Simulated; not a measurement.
# Ce2Sb2, PBE: a self-consistent calculation at fixed positions

Program: an electronic-structure code (development build), plane waves with its own PAW datasets. The cell matches entry 9008615 of the Crystallography Open Database, at 1.041 times its volume per atom.

## Input

Lengths are in Å, energies in eV and positions fractional. Keys for the starting density, mixing and convergence are left out.

```yaml
crystal:
  lattice:
    - [0.0, 6.48506966, 6.48506966]
    - [3.24253483, 0.0, 3.24253483]
    - [3.24253483, 3.24253483, 0.0]
  atoms:
    - { symbol: Ce, position: [0.0, 0.0, 0.0], spin: 1.0 }
    - { symbol: Ce, position: [0.5, 0.0, 0.0], spin: 1.0 }
    - { symbol: Sb, position: [0.25, 0.5, 0.5] }
    - { symbol: Sb, position: [0.75, 0.5, 0.5] }
kpoints:
  mp_grid: { grid: [3, 5, 5], shift: [0.5, 0.5, 0.5] }
magnetization:
  spin_polarized: true
scf:
  occupations: { method: fermi_dirac }
hamiltonian:
  pseudopotentials: { kind: paw }
  xc: pbe
basis:
  ecutwfc: 420
```

## Result

- Free energy: -26124.5750 eV per cell, -6531.1438 eV per atom (its zero depends on the PAW datasets)
- Energy extrapolated to zero smearing: -26124.3603 eV per cell
- Valence electrons: 54
- k-points at the start of the run: 24
- Spin: collinear
- Total spin moment of the cell: about 1.8 μB

Electrons near each atom are the smooth valence density's integral over a sphere (radii in Å: Ce 1.40, Sb 1.40). The spheres may overlap, only waves up to 11 Å⁻¹ are summed, and the values aren't ionic charges. The spin moments are the program's own, from other spheres that don't overlap.

| Atom | Electrons | Spin moment, μB |
|---|---|---|
| Ce 1 | 9.26 | 0.87 |
| Ce 2 | 9.26 | 0.87 |
| Sb 3 | 13.23 | -0.04 |
| Sb 4 | 13.23 | -0.04 |

Long-wave Fourier components of the smooth valence density, as its integral over the cell times exp(-iG·r), in electrons:

| h k l | d, Å | Re | Im |
|---|---|---|---|
| 2 1 1 | 3.744 | -8.62 | 0.00 |
| 0 0 1 | 3.744 | -8.62 | 0.00 |
| 0 1 0 | 3.744 | -8.62 | 0.00 |
| 2 0 0 | 3.744 | -8.62 | 0.00 |
| 0 1 1 | 3.243 | 29.2 | 0.00 |
| 2 0 1 | 3.243 | 29.2 | 0.00 |
| 2 1 0 | 3.243 | 29.2 | 0.00 |
| 2 1 2 | 2.293 | 18.7 | 0.00 |
| 2 2 1 | 2.293 | 18.7 | 0.00 |
| 2 -1 0 | 2.293 | 18.7 | 0.00 |
| 4 1 1 | 2.293 | 18.7 | 0.00 |
| 0 1 -1 | 2.293 | 18.7 | 0.00 |
| 2 0 -1 | 2.293 | 18.7 | 0.00 |
| 0 1 2 | 1.955 | -8.34 | 0.00 |

This state isn't known to be the ground state. An open f shell has many self-consistent states, and a run often ends in a higher one.
